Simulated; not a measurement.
# F6TiRb2K, PBEsol +U: a self-consistent calculation at fixed positions

Program: an electronic-structure code (development build), plane waves with its own PAW datasets. The cell is strained, with displaced atoms. It was generated, and needn't be a real material.

## Input

Lengths are in Å, energies in eV and positions fractional. Keys for the starting density, mixing and convergence are left out.

```yaml
crystal:
  lattice:
    - [-0.029956, 4.669294, 4.662566]
    - [4.244909, 0.015067, 4.617543]
    - [4.379189, 4.758551, -0.119213]
  atoms:
    - { symbol: F, position: [0.776713, 0.221961, 0.206326] }
    - { symbol: F, position: [0.202354, 0.769129, 0.250853] }
    - { symbol: F, position: [0.201729, 0.794363, 0.763502] }
    - { symbol: F, position: [0.75047, 0.234052, 0.800906] }
    - { symbol: F, position: [0.21776, 0.205759, 0.78923] }
    - { symbol: F, position: [0.777877, 0.772337, 0.222239] }
    - { symbol: Ti, position: [0.011547, 0.949328, 0.99823] }
    - { symbol: Rb, position: [0.247849, 0.263697, 0.242776] }
    - { symbol: Rb, position: [0.748383, 0.72196, 0.737124] }
    - { symbol: K, position: [0.507249, 0.466617, 0.520426] }
kpoints:
  mp_grid: { grid: [4, 4, 4], shift: [0.5, 0.5, 0.5] }
magnetization:
  spin_polarized: true
scf:
  occupations: { method: cold, width: 0.2673 }
hamiltonian:
  pseudopotentials: { kind: paw }
  xc: pbesol
  hubbard:
    projectors: all-electron-ortho-atomic
    sites:
      - { species: Ti, l: d, u_eff: 5.27 }
      - { species: F, l: p, u_eff: 0.0 }
    v: [{ species: [Ti, F], l: [d, p], v: 0.78, r_cut: 2.062 }]
basis:
  ecutwfc: 420
```

## Result

- Free energy: -15236.7576 eV per cell, -1523.6758 eV per atom (its zero depends on the PAW datasets)
- Energy extrapolated to zero smearing: -15236.7576 eV per cell
- Valence electrons: 81
- k-points at the start of the run: 32
- Spin: collinear
- Total spin moment of the cell: about 1.0 μB

Electrons near each atom are the smooth valence density's integral over a sphere (radii in Å: F 0.96, Ti 1.40, Rb 1.40, K 1.40). The spheres may overlap, only waves up to 11 Å⁻¹ are summed, and the values aren't ionic charges. The spin moments are the program's own, from other spheres that don't overlap.

| Atom | Electrons | Spin moment, μB |
|---|---|---|
| F 1 | 6.70 | -0.01 |
| F 2 | 6.68 | 0.00 |
| F 3 | 6.80 | -0.01 |
| F 4 | 6.68 | 0.00 |
| F 5 | 6.68 | 0.00 |
| F 6 | 6.71 | 0.01 |
| Ti 7 | 11.65 | 0.61 |
| Rb 8 | 7.43 | 0.00 |
| Rb 9 | 7.43 | 0.00 |
| K 10 | 7.91 | 0.00 |

Long-wave Fourier components of the smooth valence density, as the integral over the cell of the density times exp(-iG·r), in electrons:

| h k l | d, Å | Re | Im |
|---|---|---|---|
| 0 0 1 | 5.407 | 9.51 | 0.73 |
| 1 0 0 | 5.270 | 10.0 | 0.26 |
| 1 1 1 | 5.222 | 11.4 | 2.52 |
| 0 1 0 | 5.192 | 7.55 | 1.24 |
| 1 0 1 | 4.705 | 16.7 | -0.69 |
| 1 1 0 | 4.697 | 17.1 | 3.64 |
| 0 1 1 | 4.324 | 17.0 | -0.18 |
| 0 1 -1 | 3.349 | 11.7 | -0.57 |
| 2 1 1 | 3.299 | 11.9 | 2.62 |
| 1 0 -1 | 3.240 | 12.0 | 2.66 |
| 1 1 2 | 3.220 | 11.8 | 3.06 |
| 1 -1 0 | 3.148 | 11.2 | -8.02 |
| 1 2 1 | 3.125 | 10.1 | 4.45 |
| 1 1 -1 | 2.858 | -1.78 | -0.28 |

This state isn't known to be the ground state.
